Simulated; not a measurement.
# CaH2, PBEsol: a self-consistent calculation at fixed positions

Program: an electronic-structure code (development build), plane waves with its own PAW datasets. The cell is a known structure type with other elements put in, at an estimated volume, with no exact symmetry. It was generated, and needn't be a real material.

## Input

Lengths are in Å, energies in eV and positions fractional. Keys for the starting density, mixing and convergence are left out.

```yaml
crystal:
  lattice:
    - [0.00028157, 2.49686372, 2.49933739]
    - [2.49890908, -0.00123733, 2.50085729]
    - [2.49750519, 2.49697972, 0.00016557]
  atoms:
    - { symbol: Ca, position: [0.982435, 0.012424, 0.985016] }
    - { symbol: H, position: [0.261563, 0.2168, 0.303428] }
    - { symbol: H, position: [0.739483, 0.720817, 0.792867] }
kpoints:
  mp_grid: { grid: [6, 6, 6], shift: [0.0, 0.0, 0.0] }
magnetization:
  spin_polarized: false
scf:
  occupations: { method: gaussian, width: 0.0403 }
  lower_state_search: "off"
hamiltonian:
  pseudopotentials: { kind: paw }
  xc: pbesol
basis:
  ecutwfc: 420
```

## Result

- Free energy: -1826.2551 eV per cell, -608.7517 eV per atom (its zero depends on the PAW datasets)
- Energy extrapolated to zero smearing: -1826.2550 eV per cell
- Valence electrons: 12
- k-points at the start of the run: 112
- Spin: not polarised

Electrons near each atom are the smooth valence density's integral over a sphere (radii in Å: Ca 1.40, H 0.66). The spheres may overlap, only waves up to 11 Å⁻¹ are summed, and the values aren't ionic charges.

| Atom | Electrons |
|---|---|
| Ca 1 | 8.72 |
| H 2 | 0.71 |
| H 3 | 0.70 |

Long-wave Fourier components of the smooth valence density, as the integral over the cell of the density times exp(-iG·r), in electrons:

| h k l | d, Å | Re | Im |
|---|---|---|---|
| 0 1 0 | 2.887 | 5.53 | -0.41 |
| 1 1 1 | 2.885 | 5.62 | 0.66 |
| 0 0 1 | 2.885 | 5.44 | 0.50 |
| 1 0 0 | 2.884 | 5.38 | 0.60 |
| 1 1 0 | 2.500 | 3.37 | -0.11 |
| 0 1 1 | 2.498 | 3.35 | 0.23 |
| 1 0 1 | 2.498 | 3.32 | 1.39 |
| 1 2 1 | 1.768 | 3.72 | 0.21 |
| 0 1 -1 | 1.767 | 3.59 | -0.12 |
| 1 -1 0 | 1.767 | 3.65 | 0.39 |
| 1 0 -1 | 1.766 | 3.69 | 0.28 |
| 2 1 1 | 1.766 | 3.63 | 0.60 |
| 1 1 2 | 1.766 | 3.58 | 0.32 |
| 1 2 0 | 1.508 | 2.03 | -0.08 |

This state isn't known to be the ground state.
